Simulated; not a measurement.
# Os2P4, PBE: a self-consistent calculation at fixed positions

Program: an electronic-structure code (development build), plane waves with its own PAW datasets. The cell matches entry 4340965 of the Crystallography Open Database, at 1.002 times its volume per atom.

## Input

Lengths are in Å, energies in eV and positions fractional. Keys for the starting density, mixing and convergence are left out.

```yaml
crystal:
  lattice:
    - [5.088548, 0.0, 0.0]
    - [0.0, 5.878608, 0.0]
    - [0.0, 0.0, 2.906526]
  atoms:
    - { symbol: Os, position: [0.0, 0.0, 0.0] }
    - { symbol: Os, position: [0.5, 0.5, 0.5] }
    - { symbol: P, position: [0.1614, 0.3725, 0.0] }
    - { symbol: P, position: [0.8386, 0.6275, 0.0] }
    - { symbol: P, position: [0.6614, 0.1275, 0.5] }
    - { symbol: P, position: [0.3386, 0.8725, 0.5] }
kpoints:
  mp_grid: { grid: [4, 3, 6], shift: [0.5, 0.5, 0.5] }
magnetization:
  spin_polarized: false
scf:
  occupations: { method: fermi_dirac }
  lower_state_search: "off"
hamiltonian:
  pseudopotentials: { kind: paw }
  xc: pbe
basis:
  ecutwfc: 420
```

## Result

- Free energy: -25794.9969 eV per cell, -4299.1662 eV per atom (its zero depends on the PAW datasets)
- Energy extrapolated to zero smearing: -25794.9962 eV per cell
- Valence electrons: 52
- k-points at the start of the run: 12
- Spin: not polarised

Electrons near each atom are the smooth valence density's integral over a sphere (radii in Å: Os 1.40, P 1.39). The spheres may overlap, only waves up to 11 Å⁻¹ are summed, and the values aren't ionic charges.

| Atom | Electrons |
|---|---|
| Os 1 | 15.38 |
| Os 2 | 15.38 |
| P 3 | 5.10 |
| P 4 | 5.10 |
| P 5 | 5.10 |
| P 6 | 5.10 |

Long-wave Fourier components of the smooth valence density, as its integral over the cell times exp(-iG·r), in electrons:

| h k l | d, Å | Re | Im |
|---|---|---|---|
| 1 1 0 | 3.847 | 18.5 | 0.00 |
| 1 -1 0 | 3.847 | 18.5 | 0.00 |
| 0 2 0 | 2.939 | 17.4 | 0.00 |
| 0 1 1 | 2.606 | 12.1 | 0.00 |
| 0 1 -1 | 2.606 | 12.1 | 0.00 |
| 1 2 0 | 2.545 | 3.65 | 0.00 |
| 1 -2 0 | 2.545 | -3.65 | 0.00 |
| 2 0 0 | 2.544 | 12.9 | 0.00 |
| 1 0 1 | 2.524 | 17.4 | 0.00 |
| 1 0 -1 | 2.524 | 17.4 | 0.00 |
| 2 1 0 | 2.335 | -2.14 | 0.00 |
| 2 -1 0 | 2.335 | 2.14 | 0.00 |
| 1 1 1 | 2.319 | -1.95 | 0.00 |
| 1 1 -1 | 2.319 | -1.95 | 0.00 |

This state isn't known to be the ground state.
